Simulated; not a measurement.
# Sr2F2Zn2P2, a composed functional: a self-consistent calculation at fixed positions

Program: an electronic-structure code (development build), plane waves with its own PAW datasets. The cell is strained, with displaced atoms. It was generated, and needn't be a real material.

## Input

Lengths are in Å, energies in eV and positions fractional. Keys for the starting density, mixing and convergence are left out.

```yaml
crystal:
  lattice:
    - [4.166462, -0.088998, 0.049762]
    - [-0.088998, 3.917364, -0.03239]
    - [0.111229, -0.072399, 9.036337]
  atoms:
    - { symbol: Sr, position: [0.264251, 0.261681, 0.343488] }
    - { symbol: Sr, position: [0.751312, 0.706684, 0.642817] }
    - { symbol: F, position: [0.169772, 0.711399, 0.477038] }
    - { symbol: F, position: [0.758812, 0.254487, 0.508301] }
    - { symbol: Zn, position: [0.245689, 0.757105, 0.007027] }
    - { symbol: Zn, position: [0.740763, 0.245888, 0.994937] }
    - { symbol: P, position: [0.749853, 0.799405, 0.177663] }
    - { symbol: P, position: [0.306616, 0.249648, 0.845016] }
kpoints:
  mp_grid: { grid: [3, 3, 1], shift: [0, 0, 0] }
magnetization:
  spin_polarized: false
scf:
  occupations: { method: gaussian, width: 0.2844 }
hamiltonian:
  pseudopotentials: { kind: paw }
  xc: { preset: r2scan0, exx: 0.366 }
basis:
  ecutwfc: 500
```

## Result

The hybrid ran on the mesh above. Its free energy and density were then corrected to a 4×5×2 mesh, by adding the change that an r2SCAN run showed between the two meshes.

- Free energy: -16902.8986 eV per cell, -2112.8623 eV per atom (its zero depends on the PAW datasets)
- Valence electrons: 68
- k-points at the start of the run: 5
- Spin: not polarised

Electrons near each atom are the smooth valence density's integral over a sphere (radii in Å: Sr 1.40, F 0.96, Zn 1.40, P 1.39). The spheres may overlap, only waves up to 11 Å⁻¹ are summed, and the values aren't ionic charges.

| Atom | Electrons |
|---|---|
| Sr 1 | 8.10 |
| Sr 2 | 8.12 |
| F 3 | 6.84 |
| F 4 | 6.83 |
| Zn 5 | 11.30 |
| Zn 6 | 11.35 |
| P 7 | 4.57 |
| P 8 | 4.64 |

Long-wave Fourier components of the smooth valence density, as its integral over the cell times exp(-iG·r), in electrons:

| h k l | d, Å | Re | Im |
|---|---|---|---|
| 0 0 1 | 9.034 | 3.26 | -1.58 |
| 0 0 2 | 4.517 | 25.0 | 1.04 |
| 1 0 0 | 4.162 | 1.47 | 0.99 |
| 0 1 0 | 3.914 | -2.14 | -0.54 |
| 1 0 1 | 3.815 | -10.5 | -2.29 |
| 1 0 -1 | 3.747 | 2.65 | -0.68 |
| 0 1 -1 | 3.612 | 6.41 | 0.97 |
| 0 1 1 | 3.571 | 1.12 | -1.77 |
| 1 0 2 | 3.098 | 16.3 | 0.74 |
| 1 0 -2 | 3.025 | -9.64 | 1.48 |
| 0 0 3 | 3.011 | 11.4 | 0.14 |
| 0 1 -2 | 2.981 | -11.5 | -0.04 |
| 0 1 2 | 2.936 | 9.71 | 0.12 |
| 1 -1 0 | 2.916 | -15.4 | -3.55 |

This state isn't known to be the ground state.
